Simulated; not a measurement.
# Lu2Ge2Au2, PBE: a self-consistent calculation at fixed positions

Program: an electronic-structure code (development build), plane waves with its own PAW datasets. The cell is a known structure type with other elements put in, then strained and with its atoms displaced. It was generated, and needn't be a real material.

## Input

Lengths are in Å, energies in eV and positions fractional. Keys for the starting density, mixing and convergence are left out.

```yaml
crystal:
  lattice:
    - [2.182749, 3.731753, 0.004857]
    - [-2.188247, 3.734927, -0.013636]
    - [0.030992, -0.008494, 7.086128]
  atoms:
    - { symbol: Lu, position: [0.982572, 0.991743, 0.011886] }
    - { symbol: Lu, position: [0.048701, 0.972933, 0.497707] }
    - { symbol: Ge, position: [0.288367, 0.40468, 0.28211] }
    - { symbol: Ge, position: [0.286965, 0.319814, 0.683913] }
    - { symbol: Au, position: [0.671621, 0.668839, 0.236089] }
    - { symbol: Au, position: [0.674797, 0.683247, 0.782441] }
kpoints:
  mp_grid: { grid: [5, 5, 3], shift: [0.0, 0.5, 0.0] }
magnetization:
  spin_polarized: false
scf:
  occupations: { method: fermi_dirac }
  lower_state_search: "off"
hamiltonian:
  pseudopotentials: { kind: paw }
  xc: pbe
basis:
  ecutwfc: 420
```

## Result

- Free energy: -64356.4304 eV per cell, -10726.0717 eV per atom (its zero depends on the PAW datasets)
- Energy extrapolated to zero smearing: -64356.4065 eV per cell
- Valence electrons: 116
- k-points at the start of the run: 38
- Spin: not polarised

Electrons near each atom are the smooth valence density's integral over a sphere (radii in Å: Lu 1.40, Ge 1.40, Au 1.40). The spheres may overlap, only waves up to 11 Å⁻¹ are summed, and the values aren't ionic charges.

| Atom | Electrons |
|---|---|
| Lu 1 | 22.86 |
| Lu 2 | 23.10 |
| Ge 3 | 13.40 |
| Ge 4 | 13.29 |
| Au 5 | 18.15 |
| Au 6 | 18.07 |

Long-wave Fourier components of the smooth valence density, as the integral over the cell of the density times exp(-iG·r), in electrons:

| h k l | d, Å | Re | Im |
|---|---|---|---|
| 0 0 1 | 7.086 | -2.87 | -3.14 |
| 0 1 0 | 3.775 | 12.2 | 13.1 |
| 1 0 0 | 3.770 | 19.6 | -0.33 |
| 1 1 0 | 3.733 | 9.58 | -5.00 |
| 0 0 2 | 3.543 | -4.81 | -2.94 |
| 0 1 -1 | 3.343 | -0.61 | 2.31 |
| 1 0 1 | 3.337 | -0.10 | 15.8 |
| 1 0 -1 | 3.320 | 0.88 | 17.9 |
| 0 1 1 | 3.320 | 4.67 | 9.90 |
| 1 1 -1 | 3.306 | -1.19 | 4.35 |
| 1 1 1 | 3.300 | 4.37 | -8.45 |
| 0 1 -2 | 2.594 | 54.7 | -0.90 |
| 1 0 2 | 2.590 | 37.8 | -8.51 |
| 1 0 -2 | 2.574 | 46.8 | -4.04 |

This state isn't known to be the ground state.
